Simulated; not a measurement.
# ScRbO2, PBE: a self-consistent calculation at fixed positions

Program: an electronic-structure code (development build), plane waves with its own PAW datasets. The cell is a crystal's, with a point defect. It was generated, and needn't be a real material.

## Input

Lengths are in Å, energies in eV and positions fractional. Keys for the starting density, mixing and convergence are left out.

```yaml
crystal:
  lattice:
    - [3.41384, 0.015925, 0.033311]
    - [-1.693129, 2.899009, 0.004612]
    - [-1.641614, 1.005783, 6.470214]
  atoms:
    - { symbol: Sc, position: [0.516803, 0.50067, 0.509203] }
    - { symbol: Rb, position: [0.977723, 0.952268, 0.986054] }
    - { symbol: O, position: [0.324082, 0.792551, 0.668266] }
    - { symbol: O, position: [0.737986, 0.215696, 0.324502] }
kpoints:
  mp_grid: { grid: [6, 6, 3], shift: [0.0, 0.5, 0.5] }
magnetization:
  spin_polarized: false
scf:
  occupations: { method: fermi_dirac }
  lower_state_search: "off"
hamiltonian:
  pseudopotentials: { kind: paw }
  xc: pbe
basis:
  ecutwfc: 420
```

## Result

- Free energy: -6543.1544 eV per cell, -1635.7886 eV per atom (its zero depends on the PAW datasets)
- Energy extrapolated to zero smearing: -6543.1544 eV per cell
- Valence electrons: 32
- k-points at the start of the run: 54
- Spin: not polarised

Electrons near each atom are the smooth valence density's integral over a sphere (radii in Å: Sc 1.40, Rb 1.40, O 0.95). The spheres may overlap, only waves up to 11 Å⁻¹ are summed, and the values aren't ionic charges.

| Atom | Electrons |
|---|---|
| Sc 1 | 9.73 |
| Rb 2 | 7.54 |
| O 3 | 5.68 |
| O 4 | 5.61 |

Long-wave Fourier components of the smooth valence density, as the integral over the cell of the density times exp(-iG·r), in electrons:

| h k l | d, Å | Re | Im |
|---|---|---|---|
| 0 0 1 | 6.478 | -7.55 | 1.01 |
| 0 0 2 | 3.239 | 5.72 | -0.21 |
| 1 0 0 | 2.932 | -4.48 | 1.67 |
| 1 -1 -1 | 2.895 | 2.21 | -1.56 |
| 0 1 0 | 2.869 | -0.12 | 1.15 |
| 1 -1 0 | 2.814 | 1.05 | 0.28 |
| 1 0 -1 | 2.809 | 3.56 | 1.29 |
| 0 1 1 | 2.796 | 0.96 | 1.09 |
| 1 0 1 | 2.552 | 16.4 | -1.52 |
| 1 -1 -2 | 2.500 | 12.4 | -1.89 |
| 0 1 -1 | 2.479 | 14.1 | 0.64 |
| 1 -1 1 | 2.351 | 1.07 | 0.09 |
| 0 1 2 | 2.344 | 2.45 | 1.94 |
| 1 0 -2 | 2.326 | 4.48 | -1.79 |

This state isn't known to be the ground state.
